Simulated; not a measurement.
# OF2, Hartree-Fock: a self-consistent calculation at fixed positions

Program: an electronic-structure code (development build), plane waves with its own PAW datasets. The system is an isolated atom, molecule or cluster in a periodic box.

## Input

Lengths are in Å, energies in eV and positions fractional. Keys for the starting density, mixing and convergence are left out.

```yaml
crystal:
  lattice:
    - [10.28184, 0.0, 0.0]
    - [0.0, 9.613555, 0.0]
    - [0.0, 0.0, 10.541582]
  atoms:
    - { symbol: O, position: [0.550256619, 0.473103944, 0.466820517] }
    - { symbol: F, position: [0.557646209, 0.526896056, 0.568545698] }
    - { symbol: F, position: [0.442353791, 0.49653172, 0.431454302] }
kpoints:
  mp_grid: { grid: [1, 1, 1], shift: [0, 0, 0] }
magnetization:
  spin_polarized: false
scf:
  occupations: { method: fermi_dirac }
hamiltonian:
  pseudopotentials: { kind: paw }
  xc: hf
basis:
  ecutwfc: 420
```

## Result

- Free energy: -2148.1859 eV per cell, -716.0620 eV per atom (its zero depends on the PAW datasets)
- Valence electrons: 20
- k-points at the start of the run: 1
- Spin: not polarised

Electrons near each atom are the smooth valence density's integral over a sphere (radii in Å: O 0.95, F 0.96). The spheres may overlap, only waves up to 11 Å⁻¹ are summed, and the values aren't ionic charges.

| Atom | Electrons |
|---|---|
| O 1 | 6.87 |
| F 2 | 7.26 |
| F 3 | 7.26 |

Long-wave Fourier components of the smooth valence density, as its integral over the cell times exp(-iG·r), in electrons:

| h k l | d, Å | Re | Im |
|---|---|---|---|
| 0 0 1 | 10.542 | -18.1 | -1.20 |
| 1 0 0 | 10.282 | -18.3 | 1.80 |
| 0 1 0 | 9.614 | -19.2 | 0.03 |
| 1 0 1 | 7.361 | 14.9 | -0.61 |
| 1 0 -1 | 7.361 | 18.2 | -2.81 |
| 0 1 1 | 7.103 | 16.6 | 1.22 |
| 0 1 -1 | 7.103 | 18.1 | -1.14 |
| 1 1 0 | 7.022 | 17.4 | -1.69 |
| 1 -1 0 | 7.022 | 17.7 | -1.66 |
| 1 1 1 | 5.844 | -13.5 | 0.26 |
| 1 1 -1 | 5.844 | -18.0 | 2.84 |
| 1 -1 1 | 5.844 | -15.1 | 0.75 |
| 1 -1 -1 | 5.844 | -16.9 | 2.51 |
| 0 0 2 | 5.271 | 13.1 | 2.16 |

This state isn't known to be the ground state.
